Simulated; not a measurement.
# CrNaS2, PBE: a self-consistent calculation at fixed positions

Program: an electronic-structure code (development build), plane waves with its own PAW datasets. The cell is strained, with displaced atoms. It was generated, and needn't be a real material.

## Input

Lengths are in Å, energies in eV and positions fractional. Keys for the starting density, mixing and convergence are left out.

```yaml
crystal:
  lattice:
    - [0.01865, -1.758292, 3.008907]
    - [0.895303, -3.334071, -0.024617]
    - [6.622058, -0.039518, 0.018486]
  atoms:
    - { symbol: Cr, position: [0.002771, 0.984794, 0.002639], spin: 3, spin_axis: [-0.40977, -0.3153, 0.85596] }
    - { symbol: Na, position: [0.489964, 0.020088, 0.490621] }
    - { symbol: S, position: [0.264455, 0.468873, 0.787536] }
    - { symbol: S, position: [0.722305, 0.52538, 0.201763] }
kpoints:
  mp_grid: { grid: [6, 6, 3], shift: [0.0, 0.0, 0.0] }
magnetization:
  noncollinear: true
  spin_orbit: false
scf:
  occupations: { method: fermi_dirac }
hamiltonian:
  pseudopotentials: { kind: paw }
  xc: pbe
basis:
  ecutwfc: 420
```

## Result

- Free energy: -6671.9684 eV per cell, -1667.9921 eV per atom (its zero depends on the PAW datasets)
- Energy extrapolated to zero smearing: -6671.9675 eV per cell
- Valence electrons: 35
- k-points at the start of the run: 56
- Spin: spinor wavefunctions
- Total spin moment of the cell: about (-1.2, -0.9, 2.6) μB

Electrons near each atom are the smooth valence density's integral over a sphere (radii in Å: Cr 1.40, Na 1.40, S 1.32). The spheres may overlap, only waves up to 11 Å⁻¹ are summed, and the values aren't ionic charges. The spin moments are the program's own, under a smooth weight round each atom that overlaps its neighbours', so an atom can show some of a neighbour's spin and they needn't add up to the total.

| Atom | Electrons | Spin moment (x, y, z), μB |
|---|---|---|
| Cr 1 | 13.46 | -1.07, -0.83, 2.25 |
| Na 2 | 8.42 | 0.00, 0.00, 0.00 |
| S 3 | 5.46 | -0.01, -0.01, 0.03 |
| S 4 | 5.52 | -0.02, -0.02, 0.05 |

Long-wave Fourier components of the smooth valence density, as the integral over the cell of the density times exp(-iG·r), in electrons:

| h k l | d, Å | Re | Im |
|---|---|---|---|
| 0 0 1 | 6.324 | 7.06 | -0.58 |
| 0 0 2 | 3.162 | 11.4 | 0.14 |
| 1 0 0 | 3.023 | 2.02 | -0.61 |
| 0 1 1 | 2.982 | 2.19 | 1.17 |
| 1 1 0 | 2.944 | 2.39 | 1.12 |
| 1 0 -1 | 2.888 | 10.7 | -0.02 |
| 0 1 0 | 2.888 | 10.6 | -0.04 |
| 1 1 1 | 2.858 | 10.8 | 0.08 |
| 1 0 1 | 2.591 | 18.2 | 0.74 |
| 0 1 2 | 2.540 | 17.9 | 0.76 |
| 1 1 -1 | 2.513 | 17.7 | 0.12 |
| 0 1 -1 | 2.374 | 0.59 | 2.00 |
| 1 1 2 | 2.361 | 0.42 | -0.15 |
| 1 0 -2 | 2.354 | 0.66 | 0.47 |

This state isn't known to be the ground state.
